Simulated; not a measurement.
# LuRb3, PBE0: a self-consistent calculation at fixed positions

Program: an electronic-structure code (development build), plane waves with its own PAW datasets. The cell is a known structure type with other elements put in, at an estimated volume. It was generated, and needn't be a real material.

## Input

Lengths are in Å, energies in eV and positions fractional. Keys for the starting density, mixing and convergence are left out.

```yaml
crystal:
  lattice:
    - [5.240366, 0.0, 0.0]
    - [0.0, 5.240366, 0.0]
    - [0.0, 0.0, 5.240366]
  atoms:
    - { symbol: Lu, position: [0.0, 0.0, 0.0] }
    - { symbol: Rb, position: [0.0, 0.5, 0.5] }
    - { symbol: Rb, position: [0.5, 0.0, 0.5] }
    - { symbol: Rb, position: [0.5, 0.5, 0.0] }
kpoints:
  mp_grid: { grid: [2, 2, 2], shift: [0, 0, 0] }
magnetization:
  spin_polarized: false
scf:
  occupations: { method: fermi_dirac }
hamiltonian:
  pseudopotentials: { kind: paw }
  xc: pbe0
basis:
  ecutwfc: 420
```

## Result

The hybrid ran on the mesh above. Its free energy and density were then corrected to a 4×4×4 mesh, by adding the change that a PBE run showed between the two meshes.

- Free energy: -24533.8590 eV per cell, -6133.4647 eV per atom (its zero depends on the PAW datasets)
- Valence electrons: 52
- k-points at the start of the run: 4
- Spin: not polarised

Electrons near each atom are the smooth valence density's integral over a sphere (radii in Å: Lu 1.40, Rb 1.40). The spheres may overlap, only waves up to 11 Å⁻¹ are summed, and the values aren't ionic charges.

| Atom | Electrons |
|---|---|
| Lu 1 | 22.65 |
| Rb 2 | 7.55 |
| Rb 3 | 7.55 |
| Rb 4 | 7.55 |

Long-wave Fourier components of the smooth valence density, as its integral over the cell times exp(-iG·r), in electrons:

| h k l | d, Å | Re | Im |
|---|---|---|---|
| 0 0 1 | 5.240 | 14.9 | 0.00 |
| 0 1 0 | 5.240 | 14.9 | 0.00 |
| 1 0 0 | 5.240 | 14.9 | 0.00 |
| 0 1 1 | 3.705 | 13.6 | 0.00 |
| 0 1 -1 | 3.705 | 13.6 | 0.00 |
| 1 0 1 | 3.705 | 13.6 | 0.00 |
| 1 0 -1 | 3.705 | 13.6 | 0.00 |
| 1 1 0 | 3.705 | 13.6 | 0.00 |
| 1 -1 0 | 3.705 | 13.6 | 0.00 |
| 1 1 1 | 3.026 | 29.5 | 0.00 |
| 1 1 -1 | 3.026 | 29.5 | 0.00 |
| 1 -1 1 | 3.026 | 29.5 | 0.00 |
| 1 -1 -1 | 3.026 | 29.5 | 0.00 |
| 0 0 2 | 2.620 | 26.1 | 0.00 |

This state isn't known to be the ground state.
